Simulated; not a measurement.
# S4W4In4, r2SCAN: a self-consistent calculation at fixed positions

Program: an electronic-structure code (development build), plane waves with its own PAW datasets. The cell is a known structure type with other elements put in, at an estimated volume. It was generated, and needn't be a real material.

## Input

Lengths are in Å, energies in eV and positions fractional. Keys for the starting density, mixing and convergence are left out.

```yaml
crystal:
  lattice:
    - [-4.693706, 0.0, 3.953925]
    - [4.693706, 0.0, 3.953925]
    - [0.0, 5.721647, 3.953925]
  atoms:
    - { symbol: S, position: [0.7382, 0.9882, 0.5236] }
    - { symbol: S, position: [0.0118, 0.2618, 0.9764] }
    - { symbol: S, position: [0.2618, 0.0118, 0.4764] }
    - { symbol: S, position: [0.9882, 0.7382, 0.0236] }
    - { symbol: W, position: [0.5, 0.5, 0.0] }
    - { symbol: W, position: [0.0, 0.5, 0.5] }
    - { symbol: W, position: [0.5, 0.5, 0.5] }
    - { symbol: W, position: [0.5, 0.0, 0.0] }
    - { symbol: In, position: [0.6742, 0.3258, 0.25] }
    - { symbol: In, position: [0.0758, 0.9242, 0.25] }
    - { symbol: In, position: [0.3258, 0.6742, 0.75] }
    - { symbol: In, position: [0.9242, 0.0758, 0.75] }
kpoints:
  mp_grid: { grid: [4, 4, 3], shift: [0.0, 0.0, 0.0] }
magnetization:
  spin_polarized: false
scf:
  occupations: { method: fermi_dirac }
  lower_state_search: "off"
hamiltonian:
  pseudopotentials: { kind: paw }
  xc: r2scan
total_charge: -1
basis:
  ecutwfc: 500
```

## Result

- Free energy: -67617.0535 eV per cell, -5634.7545 eV per atom (its zero depends on the PAW datasets)
- Energy extrapolated to zero smearing: -67616.8813 eV per cell
- Valence electrons: 133
- k-points at the start of the run: 17
- Spin: not polarised

Electrons near each atom are the smooth valence density's integral over a sphere (radii in Å: S 1.32, W 1.40, In 1.40). The spheres may overlap, only waves up to 11 Å⁻¹ are summed, and the values aren't ionic charges.

| Atom | Electrons |
|---|---|
| S 1 | 5.67 |
| S 2 | 5.67 |
| S 3 | 5.67 |
| S 4 | 5.67 |
| W 5 | 12.49 |
| W 6 | 12.49 |
| W 7 | 12.49 |
| W 8 | 12.49 |
| In 9 | 12.33 |
| In 10 | 12.34 |
| In 11 | 12.33 |
| In 12 | 12.34 |

Long-wave Fourier components of the smooth valence density, as its integral over the cell times exp(-iG·r), in electrons:

| h k l | d, Å | Re | Im |
|---|---|---|---|
| 0 1 0 | 5.347 | -4.92 | 0.00 |
| 0 1 1 | 5.347 | 4.93 | 0.00 |
| 1 0 0 | 5.347 | -4.92 | 0.00 |
| 1 0 1 | 5.347 | -4.93 | 0.00 |
| 1 -1 1 | 3.629 | -30.5 | 0.00 |
| 1 -1 -1 | 3.629 | 30.5 | 0.00 |
| 1 1 0 | 3.253 | 30.8 | 0.00 |
| 1 1 2 | 3.253 | -30.8 | 0.00 |
| 0 1 2 | 3.226 | -15.6 | 0.00 |
| 0 1 -1 | 3.226 | 15.6 | 0.00 |
| 1 0 2 | 3.226 | -15.6 | 0.00 |
| 1 0 -1 | 3.226 | -15.6 | 0.00 |
| 0 2 1 | 3.024 | 14.3 | 0.00 |
| 2 0 1 | 3.024 | -14.3 | 0.00 |

This state isn't known to be the ground state.
